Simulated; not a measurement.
# Ag2Ga2Se4, revPBE: a self-consistent calculation at fixed positions

Program: an electronic-structure code (development build), plane waves with its own PAW datasets. The cell is strained, with displaced atoms. It was generated, and needn't be a real material.

## Input

Lengths are in Å, energies in eV and positions fractional. Keys for the starting density, mixing and convergence are left out.

```yaml
crystal:
  lattice:
    - [0.001812, 5.884475, 0.049447]
    - [5.976386, 0.001812, -0.007573]
    - [2.995997, 2.898109, -5.32351]
  atoms:
    - { symbol: Ag, position: [0.99633, 0.016566, 0.981077] }
    - { symbol: Ag, position: [0.757902, 0.241984, 0.51275] }
    - { symbol: Ga, position: [0.497849, 0.497702, 0.989637] }
    - { symbol: Ga, position: [0.260798, 0.744285, 0.490663] }
    - { symbol: Se, position: [0.388456, 0.395969, 0.748061] }
    - { symbol: Se, position: [0.611452, 0.129961, 0.25026] }
    - { symbol: Se, position: [0.887479, 0.8526, 0.741696] }
    - { symbol: Se, position: [0.136363, 0.609221, 0.265903] }
kpoints:
  mp_grid: { grid: [4, 4, 4], shift: [0.5, 0.5, 0.0] }
magnetization:
  spin_polarized: false
scf:
  occupations: { method: fermi_dirac }
  lower_state_search: "off"
hamiltonian:
  pseudopotentials: { kind: paw }
  xc: revpbe
basis:
  ecutwfc: 420
```

## Result

- Free energy: -44663.0342 eV per cell, -5582.8793 eV per atom (its zero depends on the PAW datasets)
- Energy extrapolated to zero smearing: -44663.0341 eV per cell
- Valence electrons: 128
- k-points at the start of the run: 32
- Spin: not polarised

Electrons near each atom are the smooth valence density's integral over a sphere (radii in Å: Ag 1.40, Ga 1.40, Se 1.40). The spheres may overlap, only waves up to 11 Å⁻¹ are summed, and the values aren't ionic charges.

| Atom | Electrons |
|---|---|
| Ag 1 | 18.14 |
| Ag 2 | 18.23 |
| Ga 3 | 12.17 |
| Ga 4 | 12.15 |
| Se 5 | 15.24 |
| Se 6 | 15.15 |
| Se 7 | 15.19 |
| Se 8 | 15.17 |

Long-wave Fourier components of the smooth valence density, as the integral over the cell of the density times exp(-iG·r), in electrons:

| h k l | d, Å | Re | Im |
|---|---|---|---|
| 0 0 1 | 5.344 | -2.37 | 3.38 |
| 0 1 1 | 5.222 | 3.55 | 1.78 |
| 0 1 0 | 5.210 | 1.66 | -5.73 |
| 1 0 0 | 5.191 | 3.71 | 3.97 |
| 1 0 1 | 5.118 | 0.20 | -1.44 |
| 1 1 1 | 4.194 | 0.33 | 3.36 |
| 1 -1 0 | 4.191 | -0.03 | 3.00 |
| 1 -1 -1 | 3.320 | 43.7 | -48.1 |
| 1 1 0 | 3.316 | 46.8 | 44.9 |
| 1 1 2 | 3.283 | 43.5 | -43.2 |
| 1 -1 1 | 3.276 | 48.0 | 46.3 |
| 1 0 -1 | 3.071 | 5.47 | -5.27 |
| 0 1 2 | 3.064 | 3.35 | -6.43 |
| 0 1 -1 | 3.057 | 5.35 | 1.43 |

This state isn't known to be the ground state.
